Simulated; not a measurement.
# Ca2Tl6, a composed functional: a self-consistent calculation at fixed positions

Program: an electronic-structure code (development build), plane waves with its own PAW datasets. The cell is strained, with displaced atoms. It was generated, and needn't be a real material.

## Input

Lengths are in Å, energies in eV and positions fractional. Keys for the starting density, mixing and convergence are left out.

```yaml
crystal:
  lattice:
    - [4.879695, -0.000883, -4.879727]
    - [-0.000197, 4.879189, 0.000686]
    - [4.879486, 0.000489, 4.879518]
  atoms:
    - { symbol: Ca, position: [0.072996, 0.991596, 0.017181] }
    - { symbol: Ca, position: [0.529661, 0.029845, 0.566684] }
    - { symbol: Tl, position: [0.233236, 0.496132, 0.780752] }
    - { symbol: Tl, position: [0.797747, 0.520558, 0.250264] }
    - { symbol: Tl, position: [0.974903, 0.977191, 0.535881] }
    - { symbol: Tl, position: [0.458056, 0.982003, 0.061697] }
    - { symbol: Tl, position: [0.23751, 0.46891, 0.21554] }
    - { symbol: Tl, position: [0.704151, 0.457045, 0.720493] }
kpoints:
  mp_grid: { grid: [2, 2, 2], shift: [0, 0, 0] }
magnetization:
  spin_polarized: false
scf:
  occupations: { method: fermi_dirac }
hamiltonian:
  pseudopotentials: { kind: paw }
  xc: { preset: r2scan0, exx: 0.288 }
basis:
  ecutwfc: 500
```

## Result

The hybrid ran on the mesh above. Its free energy and density were then corrected to a 3×4×3 mesh, by adding the change that an r2SCAN run showed between the two meshes.

- Free energy: -72375.9616 eV per cell, -9046.9952 eV per atom (its zero depends on the PAW datasets)
- Valence electrons: 98
- k-points at the start of the run: 8
- Spin: not polarised

Electrons near each atom are the smooth valence density's integral over a sphere (radii in Å: Ca 1.40, Tl 1.40). The spheres may overlap, only waves up to 11 Å⁻¹ are summed, and the values aren't ionic charges.

| Atom | Electrons |
|---|---|
| Ca 1 | 8.51 |
| Ca 2 | 8.43 |
| Tl 3 | 11.34 |
| Tl 4 | 11.27 |
| Tl 5 | 11.29 |
| Tl 6 | 11.36 |
| Tl 7 | 11.39 |
| Tl 8 | 11.35 |

Long-wave Fourier components of the smooth valence density, as its integral over the cell times exp(-iG·r), in electrons:

| h k l | d, Å | Re | Im |
|---|---|---|---|
| 1 0 0 | 6.901 | 1.74 | -4.30 |
| 0 0 1 | 6.901 | 2.67 | 0.69 |
| 1 0 -1 | 4.880 | -2.06 | -11.0 |
| 1 0 1 | 4.880 | -6.31 | -17.8 |
| 0 1 0 | 4.879 | -4.57 | -2.05 |
| 1 -1 0 | 3.985 | -1.79 | -4.49 |
| 0 1 1 | 3.984 | 0.95 | 2.07 |
| 0 1 -1 | 3.984 | -4.39 | 0.42 |
| 1 1 0 | 3.983 | -2.35 | 0.93 |
| 1 -1 -1 | 3.451 | -3.16 | -1.17 |
| 2 0 0 | 3.450 | -5.09 | -3.49 |
| 1 -1 1 | 3.450 | -5.00 | 1.99 |
| 0 0 2 | 3.450 | -6.99 | -18.1 |
| 1 1 1 | 3.450 | -8.63 | 4.94 |

This state isn't known to be the ground state.
